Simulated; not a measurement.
# Sc2AuPtSi2, PBE: a self-consistent calculation at fixed positions

Program: an electronic-structure code (development build), plane waves with its own PAW datasets. The cell is a crystal's, with a point defect. It was generated, and needn't be a real material.

## Input

Lengths are in Å, energies in eV and positions fractional. Keys for the starting density, mixing and convergence are left out.

```yaml
crystal:
  lattice:
    - [4.037863, -0.002849, 0.010448]
    - [-2.021399, 3.490716, -0.006111]
    - [0.016875, -0.001654, 6.492805]
  atoms:
    - { symbol: Sc, position: [0.017098, 0.0002, 0.503061] }
    - { symbol: Au, position: [0.658532, 0.349614, 0.185104] }
    - { symbol: Pt, position: [0.703615, 0.342244, 0.816094] }
    - { symbol: Sc, position: [0.002653, 0.006789, 0.976212] }
    - { symbol: Si, position: [0.33957, 0.667515, 0.33381] }
    - { symbol: Si, position: [0.341694, 0.613603, 0.712899] }
kpoints:
  mp_grid: { grid: [5, 5, 3], shift: [0.0, 0.5, 0.0] }
magnetization:
  spin_polarized: false
scf:
  occupations: { method: fermi_dirac }
  lower_state_search: "off"
hamiltonian:
  pseudopotentials: { kind: paw }
  xc: pbe
basis:
  ecutwfc: 420
```

## Result

- Free energy: -31218.5217 eV per cell, -5203.0869 eV per atom (its zero depends on the PAW datasets)
- Energy extrapolated to zero smearing: -31218.4786 eV per cell
- Valence electrons: 67
- k-points at the start of the run: 38
- Spin: not polarised

Electrons near each atom are the smooth valence density's integral over a sphere (radii in Å: Sc 1.40, Au 1.40, Pt 1.40, Si 1.40). The spheres may overlap, only waves up to 11 Å⁻¹ are summed, and the values aren't ionic charges.

| Atom | Electrons |
|---|---|
| Sc 1 | 9.92 |
| Au 2 | 18.38 |
| Pt 3 | 17.66 |
| Sc 4 | 10.15 |
| Si 5 | 3.79 |
| Si 6 | 4.06 |

Long-wave Fourier components of the smooth valence density, as its integral over the cell times exp(-iG·r), in electrons:

| h k l | d, Å | Re | Im |
|---|---|---|---|
| 0 0 1 | 6.493 | 10.8 | 1.05 |
| 1 -1 0 | 3.497 | 0.66 | -19.3 |
| 1 0 0 | 3.493 | 1.92 | 19.3 |
| 0 1 0 | 3.489 | -2.12 | -18.9 |
| 0 0 2 | 3.246 | -4.91 | 1.87 |
| 1 -1 1 | 3.085 | -7.04 | -8.99 |
| 1 0 1 | 3.081 | -3.81 | 13.7 |
| 0 1 -1 | 3.074 | -4.60 | -10.1 |
| 0 1 1 | 3.073 | -4.96 | -6.97 |
| 1 -1 -1 | 3.073 | -1.56 | -6.65 |
| 1 0 -1 | 3.071 | -2.97 | 5.52 |
| 1 -1 2 | 2.385 | 14.2 | 8.70 |
| 1 0 2 | 2.383 | 15.0 | -7.67 |
| 0 1 -2 | 2.377 | 17.3 | 7.31 |

This state isn't known to be the ground state.
